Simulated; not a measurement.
# Li2Tb2F6, PBE: a self-consistent calculation at fixed positions

Program: an electronic-structure code (development build), plane waves with its own PAW datasets. The cell is a known structure type with other elements put in, at an estimated volume. It was generated, and needn't be a real material.

## Input

Lengths are in Å, energies in eV and positions fractional. Keys for the starting density, mixing and convergence are left out.

```yaml
crystal:
  lattice:
    - [3.2151561, 0.0, 0.0]
    - [1.60757805, -5.23028774, 0.0]
    - [0.0, 0.0, -7.64277745]
  atoms:
    - { symbol: Li, position: [0.7457, 0.5086, 0.75], spin: 0.0 }
    - { symbol: Li, position: [0.2543, 0.4914, 0.25], spin: 0.0 }
    - { symbol: Tb, position: [0.0, 0.0, 0.0], spin: 6.0 }
    - { symbol: Tb, position: [0.0, 0.0, 0.5], spin: -6.0 }
    - { symbol: F, position: [0.0842, 0.8316, 0.75], spin: 0.0 }
    - { symbol: F, position: [0.9158, 0.1684, 0.25], spin: 0.0 }
    - { symbol: F, position: [0.6278, 0.7444, 0.0563], spin: 0.0 }
    - { symbol: F, position: [0.3722, 0.2556, 0.5563], spin: 0.0 }
    - { symbol: F, position: [0.3722, 0.2556, 0.9437], spin: 0.0 }
    - { symbol: F, position: [0.6278, 0.7444, 0.4437], spin: 0.0 }
kpoints:
  mp_grid: { grid: [6, 4, 3], shift: [0.5, 0.5, 0.0] }
magnetization:
  spin_polarized: true
scf:
  occupations: { method: gaussian, width: 0.055 }
hamiltonian:
  pseudopotentials: { kind: paw }
  xc: pbe
basis:
  ecutwfc: 420
```

## Result

- Free energy: -25157.9077 eV per cell, -2515.7908 eV per atom (its zero depends on the PAW datasets)
- Energy extrapolated to zero smearing: -25157.9037 eV per cell
- Valence electrons: 86
- k-points at the start of the run: 36
- Spin: collinear
- Total spin moment of the cell: about 0.0 μB

Electrons near each atom are the smooth valence density's integral over a sphere (radii in Å: Li 1.40, Tb 1.40, F 0.96). The spheres may overlap, only waves up to 11 Å⁻¹ are summed, and the values aren't ionic charges. The spin moments are the program's own, from other spheres that don't overlap.

| Atom | Electrons | Spin moment, μB |
|---|---|---|
| Li 1 | 2.43 | 0.00 |
| Li 2 | 2.43 | 0.00 |
| Tb 3 | 17.44 | 5.34 |
| Tb 4 | 17.44 | -5.34 |
| F 5 | 6.80 | 0.00 |
| F 6 | 6.80 | 0.00 |
| F 7 | 6.78 | 0.01 |
| F 8 | 6.78 | -0.01 |
| F 9 | 6.78 | 0.01 |
| F 10 | 6.78 | -0.01 |

Long-wave Fourier components of the smooth valence density, as its integral over the cell times exp(-iG·r), in electrons:

| h k l | d, Å | Re | Im |
|---|---|---|---|
| 0 1 0 | 5.230 | 32.1 | 0.00 |
| 0 1 1 | 4.316 | -2.31 | 0.00 |
| 0 1 -1 | 4.316 | 2.31 | 0.00 |
| 0 0 2 | 3.821 | 29.6 | 0.00 |
| 0 1 2 | 3.086 | 21.5 | 0.00 |
| 0 1 -2 | 3.086 | 21.5 | 0.00 |
| 1 0 0 | 3.073 | 18.0 | 0.00 |
| 1 1 0 | 3.073 | 18.0 | 0.00 |
| 1 0 1 | 2.851 | 7.17 | 0.00 |
| 1 0 -1 | 2.851 | -7.17 | 0.00 |
| 1 1 1 | 2.851 | -7.17 | 0.00 |
| 1 1 -1 | 2.851 | 7.17 | 0.00 |
| 0 2 0 | 2.615 | -1.27 | 0.00 |
| 0 2 1 | 2.474 | -8.38 | 0.00 |

This state isn't known to be the ground state. An open f shell has many self-consistent states, and a run often ends in a higher one.
